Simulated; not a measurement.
# TeClCu3Se3, r2SCAN: a self-consistent calculation at fixed positions

Program: an electronic-structure code (development build), plane waves with its own PAW datasets. The cell is a known structure type with other elements put in, then strained and with its atoms displaced. It was generated, and needn't be a real material.

## Input

Lengths are in Å, energies in eV and positions fractional. Keys for the starting density, mixing and convergence are left out.

```yaml
crystal:
  lattice:
    - [3.490126, 2.122328, 3.420444]
    - [-3.865675, 2.201523, 3.770528]
    - [-0.119189, -4.097543, 3.456801]
  atoms:
    - { symbol: Te, position: [0.248715, 0.247638, 0.245958] }
    - { symbol: Cl, position: [0.572832, 0.571671, 0.571809] }
    - { symbol: Cu, position: [0.775143, 0.195663, 0.764783] }
    - { symbol: Cu, position: [0.760953, 0.760701, 0.199021] }
    - { symbol: Cu, position: [0.197204, 0.771289, 0.76865] }
    - { symbol: Se, position: [0.967488, 0.461433, 0.972108] }
    - { symbol: Se, position: [0.974879, 0.972976, 0.464018] }
    - { symbol: Se, position: [0.463569, 0.976058, 0.974177] }
kpoints:
  mp_grid: { grid: [4, 3, 4], shift: [0.0, 0.0, 0.0] }
magnetization:
  spin_polarized: true
scf:
  occupations: { method: fermi_dirac }
hamiltonian:
  pseudopotentials: { kind: paw }
  xc: r2scan
basis:
  ecutwfc: 500
```

## Result

- Free energy: -44407.3870 eV per cell, -5550.9234 eV per atom (its zero depends on the PAW datasets)
- Energy extrapolated to zero smearing: -44407.3862 eV per cell
- Valence electrons: 128
- k-points at the start of the run: 26
- Spin: collinear, with every site's spin moment under 0.01 μB

Electrons near each atom are the smooth valence density's integral over a sphere (radii in Å: Te 1.40, Cl 1.28, Cu 1.40, Se 1.40). The spheres may overlap, only waves up to 11 Å⁻¹ are summed, and the values aren't ionic charges.

| Atom | Electrons |
|---|---|
| Te 1 | 14.36 |
| Cl 2 | 6.32 |
| Cu 3 | 18.72 |
| Cu 4 | 18.79 |
| Cu 5 | 18.79 |
| Se 6 | 15.41 |
| Se 7 | 15.40 |
| Se 8 | 15.40 |

Long-wave Fourier components of the smooth valence density, as its integral over the cell times exp(-iG·r), in electrons:

| h k l | d, Å | Re | Im |
|---|---|---|---|
| 0 1 0 | 5.730 | 18.6 | 8.61 |
| 0 0 1 | 5.291 | 18.1 | 8.98 |
| 1 0 0 | 5.266 | 18.3 | 9.31 |
| 0 1 1 | 4.172 | -4.02 | 1.70 |
| 1 1 0 | 4.131 | -3.92 | -1.82 |
| 1 0 1 | 3.886 | -4.07 | 2.62 |
| 1 -1 0 | 3.665 | -9.08 | -0.29 |
| 0 1 -1 | 3.654 | -10.1 | -1.32 |
| 1 0 -1 | 3.595 | -9.99 | -1.72 |
| 1 1 1 | 3.535 | -37.2 | 41.6 |
| 1 -1 -1 | 3.057 | -33.1 | 53.5 |
| 1 1 -1 | 3.034 | -33.4 | -55.4 |
| 1 -1 1 | 2.971 | -33.3 | -53.5 |
| 0 2 0 | 2.865 | -16.5 | 5.40 |

This state isn't known to be the ground state.
